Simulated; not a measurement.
# CdSc, a composed functional: a self-consistent calculation at fixed positions

Program: an electronic-structure code (development build), plane waves with its own PAW datasets. The cell is a known structure type with other elements put in, then strained and with its atoms displaced. It was generated, and needn't be a real material.

## Input

Lengths are in Å, energies in eV and positions fractional. Keys for the starting density, mixing and convergence are left out.

```yaml
crystal:
  lattice:
    - [-0.053691, 2.827873, 2.821615]
    - [2.751972, -0.000168, 2.768092]
    - [2.773978, 2.796356, -0.022173]
  atoms:
    - { symbol: Cd, position: [0.014697, 0.066778, 0.972084] }
    - { symbol: Sc, position: [0.497626, 0.575518, 0.466974] }
kpoints:
  mp_grid: { grid: [6, 6, 6], shift: [0.0, 0.0, 0.0] }
magnetization:
  spin_polarized: false
scf:
  occupations: { method: fermi_dirac }
  lower_state_search: "off"
hamiltonian:
  pseudopotentials: { kind: paw }
  xc: { exchange: { slater: 0.37, rpbe: 0.63 }, correlation: pbe }
basis:
  ecutwfc: 420
```

## Result

- Free energy: -10301.6085 eV per cell, -5150.8043 eV per atom (its zero depends on the PAW datasets)
- Energy extrapolated to zero smearing: -10301.5750 eV per cell
- Valence electrons: 31
- k-points at the start of the run: 112
- Spin: not polarised

Electrons near each atom are the smooth valence density's integral over a sphere (radii in Å: Cd 1.40, Sc 1.40). The spheres may overlap, only waves up to 11 Å⁻¹ are summed, and the values aren't ionic charges.

| Atom | Electrons |
|---|---|
| Cd 1 | 18.98 |
| Sc 2 | 9.53 |

Long-wave Fourier components of the smooth valence density, as its integral over the cell times exp(-iG·r), in electrons:

| h k l | d, Å | Re | Im |
|---|---|---|---|
| 1 0 0 | 3.290 | 7.42 | -1.42 |
| 0 0 1 | 3.241 | 7.37 | 1.09 |
| 0 1 0 | 3.207 | 6.93 | -2.69 |
| 1 1 1 | 3.206 | 6.83 | -2.99 |
| 1 0 1 | 2.812 | 18.5 | 2.35 |
| 1 1 0 | 2.805 | 16.4 | -8.85 |
| 0 1 1 | 2.789 | 17.9 | -4.60 |
| 1 0 -1 | 2.005 | 13.0 | -3.23 |
| 2 1 1 | 1.997 | 12.3 | -4.78 |
| 1 -1 0 | 1.991 | 12.3 | 4.87 |
| 0 1 -1 | 1.975 | 10.6 | -7.63 |
| 1 1 2 | 1.969 | 12.9 | -1.63 |
| 1 2 1 | 1.952 | 9.46 | -8.76 |
| 2 1 0 | 1.711 | 3.16 | -2.81 |

This state isn't known to be the ground state.
